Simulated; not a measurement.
# Te4Cd4, PBE with spin-orbit coupling: a self-consistent calculation at fixed positions

Program: an electronic-structure code (development build), plane waves with its own PAW datasets. The cell is a known structure type with other elements put in, at an estimated volume, with no exact symmetry. It was generated, and needn't be a real material.

## Input

Lengths are in Å, energies in eV and positions fractional. Keys for the starting density, mixing and convergence are left out.

```yaml
crystal:
  lattice:
    - [-3.08310253, 3.19679194, 6.34751535]
    - [2.84504581, -3.23696449, 6.24857278]
    - [3.00594243, 3.25874598, -0.06955757]
  atoms:
    - { symbol: Te, position: [0.165346, 0.107475, 0.542431] }
    - { symbol: Te, position: [0.139347, 0.602844, 0.968949] }
    - { symbol: Te, position: [0.627087, 0.080405, 0.991766] }
    - { symbol: Te, position: [0.655454, 0.582096, 0.49773] }
    - { symbol: Cd, position: [0.030972, 0.988763, 0.976417] }
    - { symbol: Cd, position: [0.995743, 0.500942, 0.472448] }
    - { symbol: Cd, position: [0.515177, 0.004932, 0.451416] }
    - { symbol: Cd, position: [0.516578, 0.493839, 0.088828] }
kpoints:
  mp_grid: { grid: [3, 3, 4], shift: [0.5, 0.5, 0.5] }
magnetization:
  noncollinear: true
  spin_orbit: true
scf:
  occupations: { method: fermi_dirac, width: 0.0226 }
hamiltonian:
  pseudopotentials: { kind: paw_fr }
  xc: pbe
basis:
  ecutwfc: 420
```

## Result

- Free energy: -60959.4425 eV per cell, -7619.9303 eV per atom (its zero depends on the PAW datasets)
- Energy extrapolated to zero smearing: -60959.4425 eV per cell
- Valence electrons: 144
- k-points at the start of the run: 18
- Spin: spinor wavefunctions, with every site's spin moment under 0.01 μB

Electrons near each atom are the smooth valence density's integral over a sphere (radii in Å: Te 1.40, Cd 1.40). The spheres may overlap, only waves up to 11 Å⁻¹ are summed, and the values aren't ionic charges.

| Atom | Electrons |
|---|---|
| Te 1 | 14.32 |
| Te 2 | 14.25 |
| Te 3 | 14.36 |
| Te 4 | 14.46 |
| Cd 5 | 18.82 |
| Cd 6 | 18.94 |
| Cd 7 | 19.08 |
| Cd 8 | 18.97 |

Long-wave Fourier components of the smooth valence density, as its integral over the cell times exp(-iG·r), in electrons:

| h k l | d, Å | Re | Im |
|---|---|---|---|
| 1 0 0 | 7.250 | -1.74 | -0.62 |
| 0 1 0 | 7.087 | -0.20 | -0.07 |
| 1 1 0 | 6.294 | -5.29 | -1.84 |
| 0 0 1 | 4.417 | -1.47 | -7.90 |
| 1 -1 0 | 4.359 | -1.90 | -9.52 |
| 0 1 -1 | 3.900 | 4.73 | -6.32 |
| 1 0 1 | 3.857 | 7.25 | 11.1 |
| 2 1 0 | 3.817 | 0.07 | -5.65 |
| 1 2 0 | 3.745 | -6.85 | 6.30 |
| 1 0 -1 | 3.692 | -4.27 | -18.3 |
| 1 1 -1 | 3.672 | 53.6 | 38.1 |
| 2 0 0 | 3.625 | 46.6 | -52.2 |
| 0 1 1 | 3.614 | 5.16 | 12.6 |
| 1 1 1 | 3.561 | 53.4 | 38.6 |

This state isn't known to be the ground state.
